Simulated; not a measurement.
# Ca4Cd2As2, PBE0: a self-consistent calculation at fixed positions

Program: an electronic-structure code (development build), plane waves with its own PAW datasets. The cell is a known structure type with other elements put in, at an estimated volume. It was generated, and needn't be a real material.

## Input

Lengths are in Å, energies in eV and positions fractional. Keys for the starting density, mixing and convergence are left out.

```yaml
crystal:
  lattice:
    - [4.588234, 3.841797, 0.0]
    - [4.588234, -3.841797, 0.0]
    - [0.0, 0.0, -5.835774]
  atoms:
    - { symbol: Ca, position: [0.683, 0.963, 0.722] }
    - { symbol: Ca, position: [0.317, 0.037, 0.222] }
    - { symbol: Ca, position: [0.963, 0.683, 0.278] }
    - { symbol: Ca, position: [0.037, 0.317, 0.778] }
    - { symbol: Cd, position: [0.5052, 0.5052, 0.0] }
    - { symbol: Cd, position: [0.4948, 0.4948, 0.5] }
    - { symbol: As, position: [0.2158, 0.7842, 0.75] }
    - { symbol: As, position: [0.7842, 0.2158, 0.25] }
kpoints:
  mp_grid: { grid: [2, 2, 2], shift: [0, 0, 0] }
magnetization:
  spin_polarized: false
scf:
  occupations: { method: fermi_dirac }
hamiltonian:
  pseudopotentials: { kind: paw }
  xc: pbe0
basis:
  ecutwfc: 420
```

## Result

The hybrid ran on the mesh above. Its free energy and density were then corrected to a 3×3×3 mesh, by adding the change that a PBE run showed between the two meshes.

- Free energy: -33504.6726 eV per cell, -4188.0841 eV per atom (its zero depends on the PAW datasets)
- Valence electrons: 110
- k-points at the start of the run: 6
- Spin: not polarised

Electrons near each atom are the smooth valence density's integral over a sphere (radii in Å: Ca 1.40, Cd 1.40, As 1.40). The spheres may overlap, only waves up to 11 Å⁻¹ are summed, and the values aren't ionic charges.

| Atom | Electrons |
|---|---|
| Ca 1 | 8.39 |
| Ca 2 | 8.39 |
| Ca 3 | 8.39 |
| Ca 4 | 8.39 |
| Cd 5 | 18.87 |
| Cd 6 | 18.87 |
| As 7 | 14.10 |
| As 8 | 14.10 |

Long-wave Fourier components of the smooth valence density, as its integral over the cell times exp(-iG·r), in electrons:

| h k l | d, Å | Re | Im |
|---|---|---|---|
| 0 1 0 | 5.891 | -20.7 | 0.00 |
| 1 0 0 | 5.891 | -20.7 | 0.00 |
| 1 1 0 | 4.588 | 40.2 | 0.00 |
| 0 1 1 | 4.146 | -14.1 | -1.72 |
| 0 1 -1 | 4.146 | 14.1 | -1.72 |
| 1 0 1 | 4.146 | 14.1 | -1.72 |
| 1 0 -1 | 4.146 | -14.1 | -1.72 |
| 1 -1 0 | 3.842 | 5.06 | 0.00 |
| 1 1 1 | 3.607 | 0.00 | -5.55 |
| 1 1 -1 | 3.607 | 0.00 | -5.55 |
| 1 -1 1 | 3.209 | -13.5 | 0.00 |
| 1 -1 -1 | 3.209 | 13.5 | 0.00 |
| 0 2 0 | 2.946 | 10.9 | 0.00 |
| 2 0 0 | 2.946 | 10.9 | 0.00 |

This state isn't known to be the ground state.
